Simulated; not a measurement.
# Au3Lu, HSE06: a self-consistent calculation at fixed positions

Program: an electronic-structure code (development build), plane waves with its own PAW datasets. The cell is a known structure type with other elements put in, then strained and with its atoms displaced. It was generated, and needn't be a real material.

## Input

Lengths are in Å, energies in eV and positions fractional. Keys for the starting density, mixing and convergence are left out.

```yaml
crystal:
  lattice:
    - [4.274044, -0.011494, 0.007693]
    - [-0.011494, 4.279601, 0.006135]
    - [0.007693, 0.006135, 4.247538]
  atoms:
    - { symbol: Au, position: [0.991348, 0.496698, 0.525699] }
    - { symbol: Au, position: [0.487068, 0.038358, 0.531206] }
    - { symbol: Au, position: [0.532701, 0.535461, 0.959574] }
    - { symbol: Lu, position: [0.051829, 0.006488, 0.016337] }
kpoints:
  mp_grid: { grid: [3, 3, 3], shift: [0, 0, 0] }
magnetization:
  spin_polarized: false
scf:
  occupations: { method: gaussian, width: 0.2733 }
hamiltonian:
  pseudopotentials: { kind: paw }
  xc: hse06
basis:
  ecutwfc: 420
```

## Result

The hybrid ran on the mesh above. Its free energy and density were then corrected to a 4×4×4 mesh, by adding the change that a PBE run showed between the two meshes.

- Free energy: -54190.7374 eV per cell, -13547.6843 eV per atom (its zero depends on the PAW datasets)
- Valence electrons: 82
- k-points at the start of the run: 14
- Spin: not polarised

Electrons near each atom are the smooth valence density's integral over a sphere (radii in Å: Au 1.40, Lu 1.40). The spheres may overlap, only waves up to 11 Å⁻¹ are summed, and the values aren't ionic charges.

| Atom | Electrons |
|---|---|
| Au 1 | 17.94 |
| Au 2 | 17.95 |
| Au 3 | 17.95 |
| Lu 4 | 22.83 |

Long-wave Fourier components of the smooth valence density, as its integral over the cell times exp(-iG·r), in electrons:

| h k l | d, Å | Re | Im |
|---|---|---|---|
| 0 1 0 | 4.279 | 5.26 | -1.37 |
| 1 0 0 | 4.274 | 4.59 | -3.87 |
| 0 0 1 | 4.247 | 5.21 | 6.91 |
| 1 -1 0 | 3.032 | 5.32 | -8.79 |
| 0 1 1 | 3.019 | 6.23 | 0.57 |
| 1 0 1 | 3.018 | 3.83 | -7.73 |
| 1 1 0 | 3.016 | 3.36 | -10.1 |
| 0 1 -1 | 3.010 | 6.49 | 9.10 |
| 1 0 -1 | 3.007 | 5.99 | 2.12 |
| 1 -1 1 | 2.469 | 42.1 | -3.19 |
| 1 -1 -1 | 2.467 | 41.7 | 1.63 |
| 1 1 1 | 2.465 | 41.2 | -12.6 |
| 1 1 -1 | 2.454 | 40.5 | -7.28 |
| 0 2 0 | 2.140 | 35.3 | -7.79 |

This state isn't known to be the ground state.
